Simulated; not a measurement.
# Pb2N6Ti8, PBE: a self-consistent calculation at fixed positions

Program: an electronic-structure code (development build), plane waves with its own PAW datasets. The cell is a known structure type with other elements put in, then strained and with its atoms displaced. It was generated, and needn't be a real material.

## Input

Lengths are in Å, energies in eV and positions fractional. Keys for the starting density, mixing and convergence are left out.

```yaml
crystal:
  lattice:
    - [1.602056, 2.795958, -0.013652]
    - [-1.564887, 2.774498, 0.004496]
    - [-0.141954, -0.04135, 24.780749]
  atoms:
    - { symbol: Pb, position: [0.323989, 0.346758, 0.24585] }
    - { symbol: Pb, position: [0.713464, 0.608617, 0.752065] }
    - { symbol: "N", position: [0.042663, 0.981384, 0.996813] }
    - { symbol: "N", position: [0.012078, 0.965624, 0.495268] }
    - { symbol: Ti, position: [0.003316, 0.99988, 0.148758] }
    - { symbol: Ti, position: [0.01427, 0.962304, 0.656995] }
    - { symbol: Ti, position: [0.065063, 0.01233, 0.346015] }
    - { symbol: Ti, position: [0.983372, 0.004938, 0.843986] }
    - { symbol: Ti, position: [0.335334, 0.348151, 0.061336] }
    - { symbol: Ti, position: [0.676667, 0.650069, 0.556246] }
    - { symbol: Ti, position: [0.314496, 0.312491, 0.446071] }
    - { symbol: Ti, position: [0.637671, 0.686745, 0.945737] }
    - { symbol: "N", position: [0.699722, 0.631795, 0.100269] }
    - { symbol: "N", position: [0.322931, 0.384111, 0.601456] }
    - { symbol: "N", position: [0.667247, 0.675633, 0.390252] }
    - { symbol: "N", position: [0.385603, 0.27547, 0.892716] }
kpoints:
  mp_grid: { grid: [6, 7, 1], shift: [0.5, 0.5, 0.5] }
magnetization:
  spin_polarized: false
scf:
  occupations: { method: fermi_dirac }
  lower_state_search: "off"
hamiltonian:
  pseudopotentials: { kind: paw }
  xc: pbe
basis:
  ecutwfc: 420
```

## Result

- Free energy: -46131.7783 eV per cell, -2883.2361 eV per atom (its zero depends on the PAW datasets)
- Energy extrapolated to zero smearing: -46131.6314 eV per cell
- Valence electrons: 154
- k-points at the start of the run: 21
- Spin: not polarised

Electrons near each atom are the smooth valence density's integral over a sphere (radii in Å: Pb 1.40, N 1.02, Ti 1.40). The spheres may overlap, only waves up to 11 Å⁻¹ are summed, and the values aren't ionic charges.

| Atom | Electrons |
|---|---|
| Pb 1 | 12.23 |
| Pb 2 | 12.29 |
| N 3 | 4.76 |
| N 4 | 4.78 |
| Ti 5 | 11.08 |
| Ti 6 | 10.89 |
| Ti 7 | 11.11 |
| Ti 8 | 11.04 |
| Ti 9 | 11.24 |
| Ti 10 | 11.03 |
| Ti 11 | 11.01 |
| Ti 12 | 11.04 |
| N 13 | 4.98 |
| N 14 | 4.87 |
| N 15 | 4.88 |
| N 16 | 4.86 |

Long-wave Fourier components of the smooth valence density, as its integral over the cell times exp(-iG·r), in electrons:

| h k l | d, Å | Re | Im |
|---|---|---|---|
| 0 0 1 | 24.779 | 0.85 | 0.03 |
| 0 0 2 | 12.390 | 6.56 | -0.85 |
| 0 0 3 | 8.260 | -1.84 | -2.63 |
| 0 0 4 | 6.195 | -8.03 | -1.23 |
| 0 0 5 | 4.956 | -1.44 | 0.73 |
| 0 0 6 | 4.130 | -9.66 | 1.77 |
| 0 0 7 | 3.540 | -3.07 | 4.37 |
| 0 0 8 | 3.097 | 4.64 | 7.50 |
| 1 1 0 | 2.785 | 6.85 | -2.67 |
| 1 0 0 | 2.769 | 8.28 | -3.35 |
| 1 1 -1 | 2.769 | -7.41 | -0.87 |
| 1 1 1 | 2.767 | 11.5 | 3.23 |
| 1 0 -1 | 2.755 | 14.8 | 1.03 |
| 0 0 9 | 2.753 | 4.34 | -1.50 |

This state isn't known to be the ground state.
